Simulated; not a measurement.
# HSnGaLi, HSE06: a self-consistent calculation at fixed positions

Program: an electronic-structure code (development build), plane waves with its own PAW datasets. The cell is a known structure type with other elements put in, at an estimated volume. It was generated, and needn't be a real material.

## Input

Lengths are in Å, energies in eV and positions fractional. Keys for the starting density, mixing and convergence are left out.

```yaml
crystal:
  lattice:
    - [2.064636, 3.576049, 0.0]
    - [-2.064636, 3.576049, 0.0]
    - [0.0, 0.0, 4.677964]
  atoms:
    - { symbol: H, position: [0.6667, 0.6666, 0.964] }
    - { symbol: Sn, position: [0.3333, 0.3334, 0.4465] }
    - { symbol: Ga, position: [0.6667, 0.6666, 0.6164] }
    - { symbol: Li, position: [0.0, 0.0, 0.0] }
kpoints:
  mp_grid: { grid: [3, 3, 3], shift: [0, 0, 0] }
magnetization:
  spin_polarized: false
scf:
  occupations: { method: fermi_dirac }
hamiltonian:
  pseudopotentials: { kind: paw }
  xc: hse06
basis:
  ecutwfc: 420
```

## Result

The hybrid ran on the mesh above. Its free energy and density were then corrected to a 5×5×4 mesh, by adding the change that a PBE run showed between the two meshes.

- Free energy: -10031.9514 eV per cell, -2507.9878 eV per atom (its zero depends on the PAW datasets)
- Valence electrons: 31
- k-points at the start of the run: 10
- Spin: not polarised

Electrons near each atom are the smooth valence density's integral over a sphere (radii in Å: H 0.66, Sn 1.40, Ga 1.40, Li 1.40). The spheres may overlap, only waves up to 11 Å⁻¹ are summed, and the values aren't ionic charges.

| Atom | Electrons |
|---|---|
| H 1 | 0.64 |
| Sn 2 | 12.45 |
| Ga 3 | 12.37 |
| Li 4 | 2.43 |

Long-wave Fourier components of the smooth valence density, as its integral over the cell times exp(-iG·r), in electrons:

| h k l | d, Å | Re | Im |
|---|---|---|---|
| 0 0 1 | 4.678 | -15.3 | 3.91 |
| 0 1 0 | 3.576 | -8.10 | 1.15 |
| 1 1 0 | 3.576 | -8.09 | -1.15 |
| 1 0 0 | 3.576 | -8.09 | 1.15 |
| 0 1 1 | 2.841 | 0.91 | -0.53 |
| 0 1 -1 | 2.841 | 15.8 | 2.93 |
| 1 1 1 | 2.841 | 15.8 | -2.93 |
| 1 1 -1 | 2.841 | 0.90 | 0.53 |
| 1 0 1 | 2.841 | 0.90 | -0.53 |
| 1 0 -1 | 2.841 | 15.8 | 2.93 |
| 0 0 2 | 2.339 | 8.02 | -3.52 |
| 1 2 0 | 2.065 | 14.4 | 0.00 |
| 1 -1 0 | 2.065 | 14.4 | 0.00 |
| 2 1 0 | 2.065 | 14.4 | 0.00 |

This state isn't known to be the ground state.
